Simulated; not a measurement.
# OH2, PBE: a self-consistent calculation at fixed positions

Program: an electronic-structure code (development build), plane waves with its own PAW datasets. The system is an isolated atom, molecule or cluster in a periodic box.

## Input

Lengths are in Å, energies in eV and positions fractional. Keys for the starting density, mixing and convergence are left out.

```yaml
crystal:
  lattice:
    - [11.215842, 0.0, 0.0]
    - [0.0, 11.848773, 0.0]
    - [0.0, 0.0, 11.562733]
  atoms:
    - { symbol: O, position: [0.524096946, 0.520399923, 0.529752117] }
    - { symbol: H, position: [0.475903054, 0.450481548, 0.538374383] }
    - { symbol: H, position: [0.517882987, 0.549518452, 0.461625617] }
kpoints:
  mp_grid: { grid: [1, 1, 1], shift: [0.0, 0.0, 0.0] }
magnetization:
  spin_polarized: false
scf:
  occupations: { method: gaussian, width: 0.0504 }
  lower_state_search: "off"
hamiltonian:
  pseudopotentials: { kind: paw }
  xc: pbe
basis:
  ecutwfc: 420
```

## Result

- Free energy: -598.8239 eV per cell, -199.6080 eV per atom (its zero depends on the PAW datasets)
- Energy extrapolated to zero smearing: -598.8239 eV per cell
- Valence electrons: 8
- k-points at the start of the run: 1
- Spin: not polarised

Electrons near each atom are the smooth valence density's integral over a sphere (radii in Å: O 0.95, H 0.66). The spheres may overlap, only waves up to 11 Å⁻¹ are summed, and the values aren't ionic charges.

| Atom | Electrons |
|---|---|
| O 1 | 6.04 |
| H 2 | 0.98 |
| H 3 | 1.37 |

Long-wave Fourier components of the smooth valence density, as its integral over the cell times exp(-iG·r), in electrons:

| h k l | d, Å | Re | Im |
|---|---|---|---|
| 0 1 0 | 11.849 | -7.69 | 0.83 |
| 0 0 1 | 11.563 | -7.64 | 1.21 |
| 1 0 0 | 11.216 | -7.68 | 0.95 |
| 0 1 1 | 8.275 | 7.26 | -1.96 |
| 0 1 -1 | 8.275 | 7.44 | 0.38 |
| 1 1 0 | 8.145 | 7.23 | -1.72 |
| 1 -1 0 | 8.145 | 7.53 | -0.12 |
| 1 0 1 | 8.051 | 7.20 | -2.07 |
| 1 0 -1 | 8.051 | 7.48 | 0.25 |
| 1 1 1 | 6.659 | -6.70 | 2.74 |
| 1 1 -1 | 6.659 | -7.14 | 0.55 |
| 1 -1 1 | 6.659 | -7.14 | 1.26 |
| 1 -1 -1 | 6.659 | -7.25 | -1.02 |
| 0 2 0 | 5.924 | 6.84 | -1.52 |

This state isn't known to be the ground state.
